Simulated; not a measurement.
# K4H4O4, PBE: a self-consistent calculation at fixed positions

Program: an electronic-structure code (development build), plane waves with its own PAW datasets. The cell matches entry 1538672 of the Crystallography Open Database, at 1.009 times its volume per atom.

## Input

Lengths are in Å, energies in eV and positions fractional. Keys for the starting density, mixing and convergence are left out.

```yaml
crystal:
  lattice:
    - [5.920353, 0.0, 0.0]
    - [0.0, 3.953589, 0.0]
    - [-2.694518, 0.0, 7.260853]
  atoms:
    - { symbol: K, position: [0.764, 0.257, 0.059] }
    - { symbol: K, position: [0.736, 0.757, 0.441] }
    - { symbol: K, position: [0.236, 0.743, 0.941] }
    - { symbol: K, position: [0.264, 0.243, 0.559] }
    - { symbol: H, position: [0.306, 0.139, 0.237] }
    - { symbol: H, position: [0.194, 0.639, 0.263] }
    - { symbol: H, position: [0.694, 0.861, 0.763] }
    - { symbol: H, position: [0.806, 0.361, 0.737] }
    - { symbol: O, position: [0.445, 0.264, 0.211] }
    - { symbol: O, position: [0.055, 0.764, 0.289] }
    - { symbol: O, position: [0.555, 0.736, 0.789] }
    - { symbol: O, position: [0.945, 0.236, 0.711] }
kpoints:
  mp_grid: { grid: [3, 5, 3], shift: [0.0, 0.0, 0.0] }
magnetization:
  spin_polarized: false
scf:
  occupations: { method: fermi_dirac }
  lower_state_search: "off"
hamiltonian:
  pseudopotentials: { kind: paw }
  xc: pbe
basis:
  ecutwfc: 420
```

## Result

- Free energy: -8489.9657 eV per cell, -707.4971 eV per atom (its zero depends on the PAW datasets)
- Energy extrapolated to zero smearing: -8489.9657 eV per cell
- Valence electrons: 64
- k-points at the start of the run: 15
- Spin: not polarised

Electrons near each atom are the smooth valence density's integral over a sphere (radii in Å: K 1.40, H 0.66, O 0.95). The spheres may overlap, only waves up to 11 Å⁻¹ are summed, and the values aren't ionic charges.

| Atom | Electrons |
|---|---|
| K 1 | 7.88 |
| K 2 | 7.88 |
| K 3 | 7.88 |
| K 4 | 7.88 |
| H 5 | 0.91 |
| H 6 | 0.91 |
| H 7 | 0.91 |
| H 8 | 0.91 |
| O 9 | 5.73 |
| O 10 | 5.73 |
| O 11 | 5.73 |
| O 12 | 5.73 |

Long-wave Fourier components of the smooth valence density, as its integral over the cell times exp(-iG·r), in electrons:

| h k l | d, Å | Re | Im |
|---|---|---|---|
| 1 0 -1 | 5.410 | -2.95 | 0.00 |
| 1 0 1 | 3.815 | -3.31 | 0.00 |
| 0 0 2 | 3.630 | -3.03 | 0.00 |
| 0 1 1 | 3.472 | -1.20 | 0.00 |
| 0 1 -1 | 3.472 | -1.20 | 0.00 |
| 1 1 0 | 3.220 | 0.95 | 0.00 |
| 1 -1 0 | 3.220 | 0.95 | 0.00 |
| 1 1 -1 | 3.192 | 0.81 | 0.00 |
| 1 -1 -1 | 3.192 | -0.81 | 0.00 |
| 2 0 0 | 2.775 | -6.61 | 0.00 |
| 1 1 1 | 2.745 | 31.3 | 0.00 |
| 1 -1 1 | 2.745 | -31.3 | 0.00 |
| 2 0 -2 | 2.705 | -31.3 | 0.00 |
| 1 1 -2 | 2.694 | -0.40 | 0.00 |

This state isn't known to be the ground state.
